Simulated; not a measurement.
# Se8Cu2Ru2Er4, PBE: a self-consistent calculation at fixed positions

Program: an electronic-structure code (development build), plane waves with its own PAW datasets. The cell is a slab in vacuum. It was generated, and needn't be a real material.

## Input

Lengths are in Å, energies in eV and positions fractional. Keys for the starting density, mixing and convergence are left out.

```yaml
crystal:
  lattice:
    - [8.680816, 0.0, 0.0]
    - [-2.30185, 13.584688, 0.0]
    - [0.0, 0.0, 10.267771]
  atoms:
    - { symbol: Se, position: [0.024568, 0.270436, 0.100184] }
    - { symbol: Se, position: [0.734453, 0.773452, 0.13951] }
    - { symbol: Cu, position: [0.295726, 0.263602, 0.040691] }
    - { symbol: Cu, position: [0.484553, 0.777872, 0.192569] }
    - { symbol: Ru, position: [0.683436, 0.268078, 0.095071] }
    - { symbol: Ru, position: [0.085923, 0.771057, 0.145469] }
    - { symbol: Se, position: [0.371591, 0.131971, 0.156127] }
    - { symbol: Se, position: [0.33096, 0.634236, 0.134615] }
    - { symbol: Se, position: [0.396544, 0.899832, 0.057181] }
    - { symbol: Se, position: [0.440101, 0.405197, 0.090763] }
    - { symbol: Se, position: [0.754241, 0.043499, 0.249035] }
    - { symbol: Se, position: [0.881849, 0.510966, 0.109797] }
    - { symbol: Er, position: [0.714622, 0.943788, 0.020682] }
    - { symbol: Er, position: [0.163129, 0.453954, 0.103374] }
    - { symbol: Er, position: [0.071165, 0.098569, 0.208481] }
    - { symbol: Er, position: [0.605168, 0.583101, 0.123835] }
kpoints:
  mp_grid: { grid: [2, 2, 1], shift: [0.0, 0.5, 0.0] }
magnetization:
  spin_polarized: false
scf:
  occupations: { method: fermi_dirac }
  lower_state_search: "off"
hamiltonian:
  pseudopotentials: { kind: paw }
  xc: pbe
basis:
  ecutwfc: 420
```

## Result

- Free energy: -117103.1000 eV per cell, -7318.9437 eV per atom (its zero depends on the PAW datasets)
- Energy extrapolated to zero smearing: -117101.6451 eV per cell
- Valence electrons: 286
- k-points at the start of the run: 2
- Spin: not polarised

Electrons near each atom are the smooth valence density's integral over a sphere (radii in Å: Se 1.40, Cu 1.40, Ru 1.40, Er 1.40). The spheres may overlap, only waves up to 11 Å⁻¹ are summed, and the values aren't ionic charges.

| Atom | Electrons |
|---|---|
| Se 1 | 15.12 |
| Se 2 | 15.18 |
| Cu 3 | 18.67 |
| Cu 4 | 18.68 |
| Ru 5 | 14.44 |
| Ru 6 | 14.46 |
| Se 7 | 14.96 |
| Se 8 | 15.18 |
| Se 9 | 14.89 |
| Se 10 | 15.25 |
| Se 11 | 14.94 |
| Se 12 | 14.95 |
| Er 13 | 20.05 |
| Er 14 | 20.16 |
| Er 15 | 20.04 |
| Er 16 | 20.13 |

Long-wave Fourier components of the smooth valence density, as its integral over the cell times exp(-iG·r), in electrons:

| h k l | d, Å | Re | Im |
|---|---|---|---|
| 0 1 0 | 13.585 | -0.06 | -3.31 |
| 0 0 1 | 10.268 | 185 | -178 |
| 1 0 0 | 8.559 | -27.4 | -7.85 |
| 0 1 1 | 8.191 | -11.8 | -8.84 |
| 0 1 -1 | 8.191 | -23.0 | -5.47 |
| 1 -1 0 | 7.858 | 28.0 | 51.0 |
| 0 2 0 | 6.792 | -8.63 | 0.79 |
| 1 1 0 | 6.751 | -26.3 | -8.47 |
| 1 0 1 | 6.574 | -29.8 | -0.85 |
| 1 0 -1 | 6.574 | -19.7 | -21.2 |
| 1 -1 1 | 6.240 | 47.6 | 6.82 |
| 1 -1 -1 | 6.240 | -15.2 | 44.7 |
| 1 -2 0 | 5.814 | 12.8 | 35.0 |
| 0 2 1 | 5.665 | -32.2 | 32.9 |

This state isn't known to be the ground state.
